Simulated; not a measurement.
# ZrO2Rh, r2SCAN with spin-orbit coupling: a self-consistent calculation at fixed positions

Program: an electronic-structure code (development build), plane waves with its own PAW datasets. The cell is a known structure type with other elements put in, at an estimated volume. It was generated, and needn't be a real material.

## Input

Lengths are in Å, energies in eV and positions fractional. Keys for the starting density, mixing and convergence are left out.

```yaml
crystal:
  lattice:
    - [3.038716, 0.0, 0.0]
    - [-1.519358, 2.631608, 0.0]
    - [0.0, -1.754402, 5.078259]
  atoms:
    - { symbol: Zr, position: [0.0, 0.0, 0.0] }
    - { symbol: O, position: [0.234, 0.468, 0.702] }
    - { symbol: O, position: [0.766, 0.532, 0.298] }
    - { symbol: Rh, position: [0.5, 0.0, 0.5], spin: 1, spin_axis: [0.85066, -0.45574, 0.26207] }
kpoints:
  mp_grid: { grid: [7, 7, 4], shift: [0.0, 0.5, 0.0] }
magnetization:
  noncollinear: true
  spin_orbit: true
scf:
  occupations: { method: cold, width: 0.082 }
hamiltonian:
  pseudopotentials: { kind: paw_fr }
  xc: r2scan
basis:
  ecutwfc: 500
```

## Result

- Free energy: -11734.0163 eV per cell, -2933.5041 eV per atom (its zero depends on the PAW datasets)
- Energy extrapolated to zero smearing: -11734.0174 eV per cell
- Valence electrons: 41
- k-points at the start of the run: 99
- Spin: spinor wavefunctions
- Total spin moment of the cell: about (1.1, -0.6, 0.3) μB

Electrons near each atom are the smooth valence density's integral over a sphere (radii in Å: Zr 1.40, O 0.95, Rh 1.40). The spheres may overlap, only waves up to 11 Å⁻¹ are summed, and the values aren't ionic charges. The spin moments are the program's own, under a smooth weight round each atom that overlaps its neighbours', so an atom can show some of a neighbour's spin and they needn't add up to the total.

| Atom | Electrons | Spin moment (x, y, z), μB |
|---|---|---|
| Zr 1 | 10.36 | 0.12, -0.06, 0.04 |
| O 2 | 5.87 | 0.18, -0.10, 0.05 |
| O 3 | 5.87 | 0.18, -0.10, 0.05 |
| Rh 4 | 17.02 | 0.68, -0.36, 0.21 |

Long-wave Fourier components of the smooth valence density, as its integral over the cell times exp(-iG·r), in electrons:

| h k l | d, Å | Re | Im |
|---|---|---|---|
| 0 0 1 | 5.078 | -8.32 | 0.00 |
| 0 1 -1 | 2.593 | -3.73 | 0.00 |
| 1 0 0 | 2.593 | -3.74 | 0.00 |
| 1 -1 0 | 2.593 | -3.74 | 0.00 |
| 0 0 2 | 2.539 | 7.55 | 0.00 |
| 0 1 0 | 2.487 | 6.05 | 0.00 |
| 1 0 -1 | 2.487 | 6.05 | 0.00 |
| 1 -1 1 | 2.487 | 6.05 | 0.00 |
| 0 1 -2 | 2.165 | 17.4 | 0.00 |
| 1 0 1 | 2.165 | 17.4 | 0.00 |
| 1 -1 -1 | 2.165 | 17.4 | 0.00 |
| 0 1 1 | 1.992 | -0.67 | 0.00 |
| 1 0 -2 | 1.992 | -0.67 | 0.00 |
| 1 -1 2 | 1.992 | -0.67 | 0.00 |

This state isn't known to be the ground state.
